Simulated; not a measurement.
# Zn2P2CaF6Br2, r2SCAN: a self-consistent calculation at fixed positions

Program: an electronic-structure code (development build), plane waves with its own PAW datasets. The cell is a stack of two films. It was generated, and needn't be a real material.

## Input

Lengths are in Å, energies in eV and positions fractional. Keys for the starting density, mixing and convergence are left out.

```yaml
crystal:
  lattice:
    - [6.38011, 0.065095, 0.063363]
    - [-0.041374, -4.426443, 0.083518]
    - [0.082755, -0.17162, 9.163857]
  atoms:
    - { symbol: Zn, position: [0.095382, 0.241385, 0.318555] }
    - { symbol: Zn, position: [0.811447, 0.315338, 0.0593] }
    - { symbol: P, position: [0.650966, 0.214805, 0.350895] }
    - { symbol: P, position: [0.192109, 0.258272, 0.051123] }
    - { symbol: Ca, position: [0.434709, 0.733923, 0.183285] }
    - { symbol: F, position: [0.56471, 0.783212, 0.913862] }
    - { symbol: F, position: [0.081393, 0.14292, 0.800806] }
    - { symbol: F, position: [0.302535, 0.585231, 0.618149] }
    - { symbol: F, position: [0.807262, 0.689841, 0.55339] }
    - { symbol: F, position: [0.220883, 0.941593, 0.485958] }
    - { symbol: F, position: [0.720709, 0.249762, 0.746129] }
    - { symbol: Br, position: [0.431123, 0.83399, 0.524143] }
    - { symbol: Br, position: [0.937746, 0.422636, 0.668149] }
kpoints:
  mp_grid: { grid: [3, 4, 2], shift: [0.5, 0.0, 0.5] }
magnetization:
  spin_polarized: false
scf:
  occupations: { method: fermi_dirac, width: 0.1124 }
  lower_state_search: "off"
hamiltonian:
  pseudopotentials: { kind: paw }
  xc: r2scan
basis:
  ecutwfc: 500
```

## Result

- Free energy: -20419.7552 eV per cell, -1570.7504 eV per atom (its zero depends on the PAW datasets)
- Energy extrapolated to zero smearing: -20419.7204 eV per cell
- Valence electrons: 100
- k-points at the start of the run: 12
- Spin: not polarised

Electrons near each atom are the smooth valence density's integral over a sphere (radii in Å: Zn 1.40, P 1.39, Ca 1.40, F 0.96, Br 1.40). The spheres may overlap, only waves up to 11 Å⁻¹ are summed, and the values aren't ionic charges.

| Atom | Electrons |
|---|---|
| Zn 1 | 11.00 |
| Zn 2 | 10.82 |
| P 3 | 4.23 |
| P 4 | 4.17 |
| Ca 5 | 8.37 |
| F 6 | 6.61 |
| F 7 | 6.67 |
| F 8 | 6.94 |
| F 9 | 6.74 |
| F 10 | 7.06 |
| F 11 | 6.72 |
| Br 12 | 9.15 |
| Br 13 | 7.06 |

Long-wave Fourier components of the smooth valence density, as its integral over the cell times exp(-iG·r), in electrons:

| h k l | d, Å | Re | Im |
|---|---|---|---|
| 0 0 1 | 9.158 | -8.18 | 1.56 |
| 1 0 0 | 6.378 | 4.16 | -0.63 |
| 1 0 1 | 5.282 | -10.9 | 14.3 |
| 1 0 -1 | 5.187 | 4.40 | 10.0 |
| 0 0 2 | 4.579 | 2.52 | -8.33 |
| 0 1 0 | 4.423 | -1.79 | -9.87 |
| 0 1 1 | 4.043 | -6.41 | -12.6 |
| 0 1 -1 | 3.925 | 2.16 | -8.50 |
| 1 0 2 | 3.755 | -1.62 | 5.51 |
| 1 0 -2 | 3.686 | -8.90 | 0.00 |
| 1 -1 0 | 3.670 | -8.82 | 19.0 |
| 1 1 0 | 3.601 | 6.28 | -35.6 |
| 1 -1 -1 | 3.430 | -7.24 | 10.7 |
| 1 1 1 | 3.400 | -2.58 | -3.60 |

This state isn't known to be the ground state.
